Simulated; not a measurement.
# Er3Ga3Mg3, r2SCAN: a self-consistent calculation at fixed positions

Program: an electronic-structure code (development build), plane waves with its own PAW datasets. The cell is a known structure type with other elements put in, at an estimated volume. It was generated, and needn't be a real material.

## Input

Lengths are in Å, energies in eV and positions fractional. Keys for the starting density, mixing and convergence are left out.

```yaml
crystal:
  lattice:
    - [7.639415, 0.0, 0.0]
    - [-3.819707, 6.615929, 0.0]
    - [0.0, 0.0, 3.497986]
  atoms:
    - { symbol: Er, position: [0.0, 0.0, 0.0] }
    - { symbol: Er, position: [0.3333, 0.6667, 0.5] }
    - { symbol: Er, position: [0.6667, 0.3333, 0.5] }
    - { symbol: Ga, position: [0.2816, 0.0, 0.5] }
    - { symbol: Ga, position: [0.7184, 0.7184, 0.5] }
    - { symbol: Ga, position: [0.0, 0.2816, 0.5] }
    - { symbol: Mg, position: [0.6152, 0.0, 0.0] }
    - { symbol: Mg, position: [0.3848, 0.3848, 0.0] }
    - { symbol: Mg, position: [0.0, 0.6152, 0.0] }
kpoints:
  mp_grid: { grid: [3, 3, 5], shift: [0.0, 0.0, 0.0] }
magnetization:
  spin_polarized: false
scf:
  occupations: { method: fermi_dirac }
  lower_state_search: standard
hamiltonian:
  pseudopotentials: { kind: paw }
  xc: r2scan
basis:
  ecutwfc: 500
```

## Result

- Free energy: -53438.7205 eV per cell, -5937.6356 eV per atom (its zero depends on the PAW datasets)
- Energy extrapolated to zero smearing: -53438.1803 eV per cell
- Valence electrons: 135
- k-points at the start of the run: 23 (the crystal's symmetry wasn't imposed)
- Spin: not polarised

Electrons near each atom are the smooth valence density's integral over a sphere (radii in Å: Er 1.40, Ga 1.40, Mg 1.40). The spheres may overlap, only waves up to 11 Å⁻¹ are summed, and the values aren't ionic charges.

| Atom | Electrons |
|---|---|
| Er 1 | 20.22 |
| Er 2 | 20.22 |
| Er 3 | 20.22 |
| Ga 4 | 12.17 |
| Ga 5 | 12.17 |
| Ga 6 | 12.17 |
| Mg 7 | 9.08 |
| Mg 8 | 9.08 |
| Mg 9 | 9.08 |

Long-wave Fourier components of the smooth valence density, as its integral over the cell times exp(-iG·r), in electrons:

| h k l | d, Å | Re | Im |
|---|---|---|---|
| 0 1 0 | 6.616 | 2.68 | 0.00 |
| 1 0 0 | 6.616 | 2.68 | 0.00 |
| 1 -1 0 | 6.616 | 2.66 | 0.00 |
| 1 1 0 | 3.820 | 25.6 | -5.92 |
| 1 -2 0 | 3.820 | 25.6 | -5.92 |
| 2 -1 0 | 3.820 | 25.6 | 5.92 |
| 0 0 1 | 3.498 | -22.9 | 0.00 |
| 0 2 0 | 3.308 | 1.20 | 0.00 |
| 2 0 0 | 3.308 | 1.20 | 0.00 |
| 2 -2 0 | 3.308 | 1.23 | 0.00 |
| 0 1 1 | 3.092 | 20.4 | 0.00 |
| 0 1 -1 | 3.092 | 20.4 | 0.00 |
| 1 0 1 | 3.092 | 20.4 | 0.00 |
| 1 0 -1 | 3.092 | 20.4 | 0.00 |

This state isn't known to be the ground state.
